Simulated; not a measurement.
# Bi3SiGa4S4, r2SCAN: a self-consistent calculation at fixed positions

Program: an electronic-structure code (development build), plane waves with its own PAW datasets. The cell is a crystal's, with a point defect. It was generated, and needn't be a real material.

## Input

Lengths are in Å, energies in eV and positions fractional. Keys for the starting density, mixing and convergence are left out.

```yaml
crystal:
  lattice:
    - [7.367994, 0.093973, 0.138729]
    - [0.120456, 8.905492, 0.028718]
    - [0.072067, 0.011639, 3.867268]
  atoms:
    - { symbol: Bi, position: [0.140058, 0.146071, 0.271095] }
    - { symbol: Si, position: [0.867004, 0.869557, 0.777847] }
    - { symbol: Bi, position: [0.655716, 0.368711, 0.290945] }
    - { symbol: Bi, position: [0.359168, 0.633749, 0.75615] }
    - { symbol: Ga, position: [0.52, 0.804283, 0.218561] }
    - { symbol: Ga, position: [0.516469, 0.187516, 0.730997] }
    - { symbol: Ga, position: [0.012048, 0.706762, 0.299462] }
    - { symbol: Ga, position: [0.000333, 0.276469, 0.706148] }
    - { symbol: S, position: [0.77385, 0.044814, 0.231531] }
    - { symbol: S, position: [0.240053, 0.973664, 0.781032] }
    - { symbol: S, position: [0.28579, 0.469519, 0.309827] }
    - { symbol: S, position: [0.715538, 0.554641, 0.752089] }
kpoints:
  mp_grid: { grid: [3, 2, 5], shift: [0.5, 0.0, 0.5] }
magnetization:
  spin_polarized: false
scf:
  occupations: { method: fermi_dirac }
  lower_state_search: "off"
hamiltonian:
  pseudopotentials: { kind: paw }
  xc: r2scan
total_charge: 1
basis:
  ecutwfc: 500
```

## Result

- Free energy: -56659.0472 eV per cell, -4721.5873 eV per atom (its zero depends on the PAW datasets)
- Energy extrapolated to zero smearing: -56658.9580 eV per cell
- Valence electrons: 124
- k-points at the start of the run: 16
- Spin: not polarised

Electrons near each atom are the smooth valence density's integral over a sphere (radii in Å: Bi 1.40, Si 1.40, Ga 1.40, S 1.32). The spheres may overlap, only waves up to 11 Å⁻¹ are summed, and the values aren't ionic charges.

| Atom | Electrons |
|---|---|
| Bi 1 | 13.06 |
| Si 2 | 2.96 |
| Bi 3 | 12.90 |
| Bi 4 | 12.97 |
| Ga 5 | 11.76 |
| Ga 6 | 11.82 |
| Ga 7 | 11.74 |
| Ga 8 | 12.18 |
| S 9 | 5.23 |
| S 10 | 5.31 |
| S 11 | 5.43 |
| S 12 | 5.34 |

Long-wave Fourier components of the smooth valence density, as its integral over the cell times exp(-iG·r), in electrons:

| h k l | d, Å | Re | Im |
|---|---|---|---|
| 0 1 0 | 8.903 | -4.15 | -8.12 |
| 1 0 0 | 7.362 | -6.18 | -5.27 |
| 1 1 0 | 5.748 | 11.3 | -10.1 |
| 1 -1 0 | 5.602 | -0.18 | 2.60 |
| 0 2 0 | 4.452 | -26.1 | -13.0 |
| 0 0 1 | 3.865 | -8.36 | -7.25 |
| 1 2 0 | 3.854 | -22.8 | -5.23 |
| 1 -2 0 | 3.766 | 13.3 | 5.32 |
| 2 0 0 | 3.681 | 18.9 | -12.6 |
| 0 1 1 | 3.553 | 15.8 | 2.85 |
| 0 1 -1 | 3.538 | -6.97 | 9.26 |
| 1 0 1 | 3.476 | 0.53 | -5.69 |
| 2 1 0 | 3.434 | -13.4 | -3.33 |
| 2 -1 0 | 3.371 | 21.9 | -7.33 |

This state isn't known to be the ground state.
